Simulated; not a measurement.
# Se2LaRbF6PdZn, a composed functional: a self-consistent calculation at fixed positions

Program: an electronic-structure code (development build), plane waves with its own PAW datasets. The cell is a stack of two films. It was generated, and needn't be a real material.

## Input

Lengths are in Å, energies in eV and positions fractional. Keys for the starting density, mixing and convergence are left out.

```yaml
crystal:
  lattice:
    - [7.80208, 0.003552, -0.006281]
    - [0.308773, 4.886594, -0.004471]
    - [-0.005704, -0.006128, 7.08629]
  atoms:
    - { symbol: Se, position: [0.744323, 0.604879, 0.120352] }
    - { symbol: Se, position: [0.335494, 0.107089, 0.149022] }
    - { symbol: La, position: [0.470148, 0.609, 0.38134] }
    - { symbol: Rb, position: [0.971645, 0.092417, 0.368056] }
    - { symbol: F, position: [0.821264, 0.602855, 0.749511] }
    - { symbol: F, position: [0.437187, 0.979629, 0.748933] }
    - { symbol: F, position: [0.158175, 0.292395, 0.775495] }
    - { symbol: F, position: [0.447704, 0.420538, 0.654663] }
    - { symbol: F, position: [0.799604, 0.082139, 0.630147] }
    - { symbol: F, position: [0.117708, 0.760074, 0.609533] }
    - { symbol: Pd, position: [0.385464, 0.260162, 0.877332] }
    - { symbol: Zn, position: [0.875134, 0.273977, 0.878357] }
kpoints:
  mp_grid: { grid: [3, 4, 3], shift: [0.5, 0.0, 0.5] }
magnetization:
  spin_polarized: false
scf:
  occupations: { method: fermi_dirac }
  lower_state_search: "off"
hamiltonian:
  pseudopotentials: { kind: paw }
  xc:
    exchange: { pbe: { weight: 1.0, kappa: 1.062, mu: 0.1341 } }
    correlation: pbesol
basis:
  ecutwfc: 420
```

## Result

- Free energy: -35274.6782 eV per cell, -2939.5565 eV per atom (its zero depends on the PAW datasets)
- Energy extrapolated to zero smearing: -35274.5455 eV per cell
- Valence electrons: 124
- k-points at the start of the run: 19
- Spin: not polarised

Electrons near each atom are the smooth valence density's integral over a sphere (radii in Å: Se 1.40, La 1.40, Rb 1.40, F 0.96, Pd 1.40, Zn 1.40). The spheres may overlap, only waves up to 11 Å⁻¹ are summed, and the values aren't ionic charges.

| Atom | Electrons |
|---|---|
| Se 1 | 14.91 |
| Se 2 | 15.38 |
| La 3 | 8.17 |
| Rb 4 | 7.55 |
| F 5 | 6.62 |
| F 6 | 6.84 |
| F 7 | 6.64 |
| F 8 | 6.82 |
| F 9 | 6.65 |
| F 10 | 6.56 |
| Pd 11 | 18.64 |
| Zn 12 | 11.21 |

Long-wave Fourier components of the smooth valence density, as its integral over the cell times exp(-iG·r), in electrons:

| h k l | d, Å | Re | Im |
|---|---|---|---|
| 1 0 0 | 7.786 | -12.7 | -3.61 |
| 0 0 1 | 7.086 | 15.0 | 20.6 |
| 1 0 -1 | 5.245 | -11.7 | -2.38 |
| 1 0 1 | 5.237 | -4.18 | 3.99 |
| 0 1 0 | 4.886 | -2.70 | -25.2 |
| 1 1 0 | 4.263 | -15.1 | -11.8 |
| 0 1 -1 | 4.026 | -21.2 | -14.5 |
| 1 -1 0 | 4.025 | 20.0 | -21.2 |
| 0 1 1 | 4.019 | 12.8 | -22.1 |
| 2 0 0 | 3.893 | -7.94 | 41.4 |
| 1 1 -1 | 3.656 | -12.6 | -12.1 |
| 1 1 1 | 3.649 | -47.4 | -14.4 |
| 0 0 2 | 3.543 | -21.1 | -7.45 |
| 1 -1 1 | 3.501 | -1.55 | -30.0 |

This state isn't known to be the ground state.
